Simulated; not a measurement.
# PbBr2F2, r2SCAN +U: a self-consistent calculation at fixed positions

Program: an electronic-structure code (development build), plane waves with its own PAW datasets. The cell is a crystal's, with a point defect. It was generated, and needn't be a real material.

## Input

Lengths are in Å, energies in eV and positions fractional. Keys for the starting density, mixing and convergence are left out.

```yaml
crystal:
  lattice:
    - [4.132951, 0.008641, -0.077925]
    - [0.008641, 4.213543, -0.019214]
    - [-0.141495, -0.034889, 7.44066]
  atoms:
    - { symbol: Pb, position: [0.004946, 0.522175, 0.180794] }
    - { symbol: Br, position: [0.036306, 0.499493, 0.650526] }
    - { symbol: Br, position: [0.481053, 0.989226, 0.376238] }
    - { symbol: F, position: [0.479711, 0.543604, 0.009424] }
    - { symbol: F, position: [0.976008, 0.028056, 0.9655] }
kpoints:
  mp_grid: { grid: [4, 4, 3], shift: [0.0, 0.0, 0.5] }
magnetization:
  spin_polarized: false
scf:
  occupations: { method: fermi_dirac, width: 0.035 }
  lower_state_search: "off"
hamiltonian:
  pseudopotentials: { kind: paw }
  xc: r2scan
  hubbard:
    projectors: all-electron-ortho-atomic
    sites: [{ species: Br, l: p, u_eff: 3.82 }]
basis:
  ecutwfc: 500
```

## Result

- Free energy: -19121.5743 eV per cell, -3824.3149 eV per atom (its zero depends on the PAW datasets)
- Energy extrapolated to zero smearing: -19121.5607 eV per cell
- Valence electrons: 42
- k-points at the start of the run: 26
- Spin: not polarised

Electrons near each atom are the smooth valence density's integral over a sphere (radii in Å: Pb 1.40, Br 1.40, F 0.96). The spheres may overlap, only waves up to 11 Å⁻¹ are summed, and the values aren't ionic charges.

| Atom | Electrons |
|---|---|
| Pb 1 | 11.59 |
| Br 2 | 5.70 |
| Br 3 | 6.03 |
| F 4 | 6.61 |
| F 5 | 6.55 |

Eigenvalues of the Hubbard occupation matrices (for one spin):

- Br 2 4p: 0.51 0.96 0.98
- Br 3 4p: 0.86 0.89 0.93

Long-wave Fourier components of the smooth valence density, as its integral over the cell times exp(-iG·r), in electrons:

| h k l | d, Å | Re | Im |
|---|---|---|---|
| 0 0 1 | 7.436 | 10.7 | -9.26 |
| 0 1 0 | 4.213 | -9.02 | 2.21 |
| 1 0 0 | 4.131 | 9.27 | -1.67 |
| 0 0 2 | 3.718 | 4.61 | -4.50 |
| 0 1 -1 | 3.680 | -5.83 | -2.95 |
| 1 0 -1 | 3.670 | 4.09 | 1.43 |
| 0 1 1 | 3.652 | -2.55 | 4.75 |
| 1 0 1 | 3.554 | 3.70 | 0.26 |
| 1 1 0 | 2.955 | -1.81 | 0.38 |
| 1 -1 0 | 2.944 | -2.58 | 3.55 |
| 1 0 -2 | 2.817 | -4.98 | 7.56 |
| 0 1 -2 | 2.801 | 3.76 | -12.7 |
| 1 1 -1 | 2.779 | 10.2 | -7.18 |
| 0 1 2 | 2.775 | 5.91 | 12.4 |

A later search on this cell and these settings reached a state 30 meV per atom lower, so the state above isn't the ground state.
